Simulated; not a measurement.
# BC2N, a composed functional: a self-consistent calculation at fixed positions

Program: an electronic-structure code (development build), plane waves with its own PAW datasets. The cell is strained, with displaced atoms. It was generated, and needn't be a real material.

## Input

Lengths are in Å, energies in eV and positions fractional. Keys for the starting density, mixing and convergence are left out.

```yaml
crystal:
  lattice:
    - [2.620385, -0.012766, -0.017683]
    - [-0.012637, 2.556369, -0.021553]
    - [-0.025091, -0.030895, 3.625488]
  atoms:
    - { symbol: B, position: [0.510816, 0.927299, 0.09075] }
    - { symbol: C, position: [0.994422, 0.982463, 0.849496] }
    - { symbol: C, position: [0.038156, 0.46917, 0.65572] }
    - { symbol: "N", position: [0.461281, 0.469566, 0.420468] }
kpoints:
  mp_grid: { grid: [7, 7, 5], shift: [0.0, 0.0, 0.5] }
magnetization:
  spin_polarized: false
scf:
  occupations: { method: fermi_dirac }
  lower_state_search: "off"
hamiltonian:
  pseudopotentials: { kind: paw }
  xc: { exchange: pbe, correlation: vwn5 }
basis:
  ecutwfc: 420
```

## Result

- Free energy: -1060.8052 eV per cell, -265.2013 eV per atom (its zero depends on the PAW datasets)
- Energy extrapolated to zero smearing: -1060.8052 eV per cell
- Valence electrons: 16
- k-points at the start of the run: 123
- Spin: not polarised

Electrons near each atom are the smooth valence density's integral over a sphere (radii in Å: B 1.15, C 1.06, N 1.02). The spheres may overlap, only waves up to 11 Å⁻¹ are summed, and the values aren't ionic charges.

| Atom | Electrons |
|---|---|
| B 1 | 3.69 |
| C 2 | 4.92 |
| C 3 | 4.83 |
| N 4 | 5.34 |

Long-wave Fourier components of the smooth valence density, as the integral over the cell of the density times exp(-iG·r), in electrons:

| h k l | d, Å | Re | Im |
|---|---|---|---|
| 0 0 1 | 3.625 | -1.66 | 1.71 |
| 1 0 0 | 2.620 | -0.02 | -1.03 |
| 0 1 0 | 2.556 | -1.57 | -0.21 |
| 1 0 -1 | 2.138 | 1.73 | -3.19 |
| 1 0 1 | 2.110 | 1.61 | 4.55 |
| 0 1 -1 | 2.106 | 4.22 | -0.02 |
| 0 1 1 | 2.072 | 4.09 | 1.74 |
| 1 -1 0 | 1.839 | 1.66 | 0.63 |
| 1 1 0 | 1.821 | 1.34 | 0.83 |
| 0 0 2 | 1.812 | 0.42 | 1.35 |
| 1 -1 1 | 1.642 | -0.72 | -0.73 |
| 1 1 -1 | 1.641 | -0.58 | 0.03 |
| 1 -1 -1 | 1.638 | -0.46 | 0.38 |
| 1 1 1 | 1.613 | -0.32 | -1.05 |

This state isn't known to be the ground state.
